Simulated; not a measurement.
# Zn26Co2, r2SCAN: a self-consistent calculation at fixed positions

Program: an electronic-structure code (development build), plane waves with its own PAW datasets. The cell is a slab in vacuum. It was generated, and needn't be a real material.

## Input

Lengths are in Å, energies in eV and positions fractional. Keys for the starting density, mixing and convergence are left out.

```yaml
crystal:
  lattice:
    - [6.62264, 0.0, 0.0]
    - [-0.780352, -4.937349, 0.0]
    - [0.0, 0.0, 28.86281047]
  atoms:
    - { symbol: Zn, position: [0.432882, 0.25352, 0.33334747] }
    - { symbol: Zn, position: [0.784385, 0.200681, 0.55079146] }
    - { symbol: Zn, position: [0.225729, 0.666175, 0.29930964] }
    - { symbol: Zn, position: [0.619405, 0.586109, 0.53122013] }
    - { symbol: Zn, position: [0.832782, 0.662585, 0.43799258] }
    - { symbol: Zn, position: [0.188891, 0.584358, 0.6560759] }
    - { symbol: Zn, position: [0.070712, 0.270277, 0.46712365] }
    - { symbol: Zn, position: [0.432452, 0.151118, 0.70550339] }
    - { symbol: Co, position: [0.182393, 0.46283, 0.39604594] }
    - { symbol: Co, position: [0.539689, 0.417424, 0.60262856] }
    - { symbol: Zn, position: [0.541848, 0.796092, 0.40118172] }
    - { symbol: Zn, position: [0.873693, 0.703339, 0.60753886] }
    - { symbol: Zn, position: [0.037033, 0.187523, 0.31725305] }
    - { symbol: Zn, position: [0.403556, 0.114834, 0.54335837] }
    - { symbol: Zn, position: [0.839859, 0.157469, 0.38257158] }
    - { symbol: Zn, position: [0.108253, 0.038167, 0.61755487] }
    - { symbol: Zn, position: [0.2915, 0.715157, 0.47692037] }
    - { symbol: Zn, position: [0.587997, 0.663404, 0.69770775] }
    - { symbol: Zn, position: [0.456124, 0.294563, 0.43736122] }
    - { symbol: Zn, position: [0.810712, 0.279416, 0.65740494] }
    - { symbol: Zn, position: [0.847648, 0.560376, 0.33707816] }
    - { symbol: Zn, position: [0.214242, 0.493899, 0.56206136] }
    - { symbol: Zn, position: [0.622735, 0.93847, 0.29449662] }
    - { symbol: Zn, position: [0.024125, 0.821409, 0.52296998] }
    - { symbol: Zn, position: [0.659418, 0.965048, 0.4747725] }
    - { symbol: Zn, position: [0.043078, 0.935566, 0.69088214] }
    - { symbol: Zn, position: [0.207071, 0.022188, 0.39899318] }
    - { symbol: Zn, position: [0.524147, 0.881447, 0.60559437] }
kpoints:
  mp_grid: { grid: [3, 4, 1], shift: [0.0, 0.0, 0.0] }
magnetization:
  spin_polarized: false
scf:
  occupations: { method: fermi_dirac, width: 0.0127 }
  lower_state_search: "off"
hamiltonian:
  pseudopotentials: { kind: paw }
  xc: r2scan
efield:
  axis: 3
  dipole_correction: true
basis:
  ecutwfc: 500
```

## Result

- Free energy: -96721.2390 eV per cell, -3454.3300 eV per atom (its zero depends on the PAW datasets)
- Energy extrapolated to zero smearing: -96721.2343 eV per cell
- Valence electrons: 346
- k-points at the start of the run: 7
- Spin: not polarised

Electrons near each atom are the smooth valence density's integral over a sphere (radii in Å: Zn 1.40, Co 1.39). The spheres may overlap, only waves up to 11 Å⁻¹ are summed, and the values aren't ionic charges.

| Atom | Electrons |
|---|---|
| Zn 1 | 11.19 |
| Zn 2 | 11.38 |
| Zn 3 | 11.00 |
| Zn 4 | 11.54 |
| Zn 5 | 11.28 |
| Zn 6 | 11.22 |
| Zn 7 | 11.36 |
| Zn 8 | 10.99 |
| Co 9 | 16.78 |
| Co 10 | 16.91 |
| Zn 11 | 11.47 |
| Zn 12 | 11.69 |
| Zn 13 | 11.33 |
| Zn 14 | 11.56 |
| Zn 15 | 11.45 |
| Zn 16 | 11.58 |
| Zn 17 | 11.43 |
| Zn 18 | 10.98 |
| Zn 19 | 11.48 |
| Zn 20 | 11.21 |
| Zn 21 | 11.16 |
| Zn 22 | 11.34 |
| Zn 23 | 11.00 |
| Zn 24 | 11.39 |
| Zn 25 | 11.62 |
| Zn 26 | 11.29 |
| Zn 27 | 11.64 |
| Zn 28 | 11.45 |

Long-wave Fourier components of the smooth valence density, as its integral over the cell times exp(-iG·r), in electrons:

| h k l | d, Å | Re | Im |
|---|---|---|---|
| 0 0 1 | 28.863 | -246 | 0.58 |
| 0 0 2 | 14.431 | 48.1 | -1.86 |
| 0 0 3 | 9.621 | 67.6 | 3.00 |
| 0 0 4 | 7.216 | -47.4 | -2.22 |
| 1 0 0 | 6.541 | -10.4 | -9.29 |
| 1 0 1 | 6.380 | -1.50 | -4.89 |
| 1 0 -1 | 6.380 | 14.8 | 16.2 |
| 1 0 2 | 5.958 | 9.38 | 12.1 |
| 1 0 -2 | 5.958 | -16.2 | -10.6 |
| 0 0 5 | 5.773 | -9.17 | -0.79 |
| 1 0 3 | 5.410 | -3.76 | -9.12 |
| 1 0 -3 | 5.410 | 21.3 | 3.17 |
| 0 1 0 | 4.937 | -2.10 | -1.84 |
| 0 1 1 | 4.867 | -1.64 | 1.79 |

This state isn't known to be the ground state.
